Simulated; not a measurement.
# Co12Ti6, PBE: a self-consistent calculation at fixed positions

Program: an electronic-structure code (development build), plane waves with its own PAW datasets. The cell is a slab in vacuum. It was generated, and needn't be a real material.

## Input

Lengths are in Å, energies in eV and positions fractional. Keys for the starting density, mixing and convergence are left out.

```yaml
crystal:
  lattice:
    - [4.667268, 0.0, 0.0]
    - [2.376439, 4.031393, 0.0]
    - [0.0, 0.0, 18.583893]
  atoms:
    - { symbol: Co, position: [0.765754, 0.758183, 0.103031] }
    - { symbol: Co, position: [0.095314, 0.089237, 0.29949] }
    - { symbol: Co, position: [0.426051, 0.425143, 0.491656] }
    - { symbol: Co, position: [0.800873, 0.285874, 0.083992] }
    - { symbol: Co, position: [0.122621, 0.553551, 0.298015] }
    - { symbol: Co, position: [0.389375, 0.001608, 0.494976] }
    - { symbol: Co, position: [0.3676, 0.701064, 0.089551] }
    - { symbol: Co, position: [0.625489, 0.026418, 0.284643] }
    - { symbol: Co, position: [0.949485, 0.464484, 0.494793] }
    - { symbol: Co, position: [0.913507, 0.937243, 0.180985] }
    - { symbol: Co, position: [0.246148, 0.228111, 0.389605] }
    - { symbol: Co, position: [0.610228, 0.613525, 0.598948] }
    - { symbol: Ti, position: [0.25125, 0.279557, 0.17176] }
    - { symbol: Ti, position: [0.620655, 0.574466, 0.36475] }
    - { symbol: Ti, position: [0.899453, 0.949366, 0.567354] }
    - { symbol: Ti, position: [0.309395, 0.218806, 0.015693] }
    - { symbol: Ti, position: [0.588792, 0.650409, 0.225064] }
    - { symbol: Ti, position: [0.869424, 0.994043, 0.423016] }
kpoints:
  mp_grid: { grid: [5, 5, 1], shift: [0.5, 0.0, 0.0] }
magnetization:
  spin_polarized: false
scf:
  occupations: { method: fermi_dirac }
  lower_state_search: "off"
hamiltonian:
  pseudopotentials: { kind: paw }
  xc: pbe
basis:
  ecutwfc: 420
```

## Result

- Free energy: -76505.8922 eV per cell, -4250.3273 eV per atom (its zero depends on the PAW datasets)
- Energy extrapolated to zero smearing: -76505.3927 eV per cell
- Valence electrons: 276
- k-points at the start of the run: 13
- Spin: not polarised

Electrons near each atom are the smooth valence density's integral over a sphere (radii in Å: Co 1.39, Ti 1.40). The spheres may overlap, only waves up to 11 Å⁻¹ are summed, and the values aren't ionic charges.

| Atom | Electrons |
|---|---|
| Co 1 | 17.83 |
| Co 2 | 17.56 |
| Co 3 | 17.43 |
| Co 4 | 17.42 |
| Co 5 | 17.38 |
| Co 6 | 17.56 |
| Co 7 | 17.53 |
| Co 8 | 17.50 |
| Co 9 | 17.43 |
| Co 10 | 17.54 |
| Co 11 | 17.75 |
| Co 12 | 16.43 |
| Ti 13 | 11.14 |
| Ti 14 | 11.22 |
| Ti 15 | 10.86 |
| Ti 16 | 10.64 |
| Ti 17 | 11.40 |
| Ti 18 | 11.22 |

Long-wave Fourier components of the smooth valence density, as its integral over the cell times exp(-iG·r), in electrons:

| h k l | d, Å | Re | Im |
|---|---|---|---|
| 0 0 1 | 18.584 | -51.5 | -127 |
| 0 0 2 | 9.292 | 31.1 | -30.3 |
| 0 0 3 | 6.195 | -23.8 | -13.6 |
| 0 0 4 | 4.646 | 5.24 | -46.1 |
| 1 1 0 | 4.058 | -18.9 | -9.81 |
| 0 1 0 | 4.031 | 2.09 | -3.42 |
| 1 0 0 | 4.021 | -4.34 | 6.00 |
| 1 1 1 | 3.965 | 24.7 | 17.0 |
| 1 1 -1 | 3.965 | 5.79 | -7.45 |
| 0 1 1 | 3.940 | 0.93 | -5.25 |
| 0 1 -1 | 3.940 | 11.8 | 26.8 |
| 1 0 1 | 3.930 | 0.19 | -4.31 |
| 1 0 -1 | 3.930 | 8.57 | 22.5 |
| 1 1 2 | 3.719 | -13.2 | -36.9 |

This state isn't known to be the ground state.
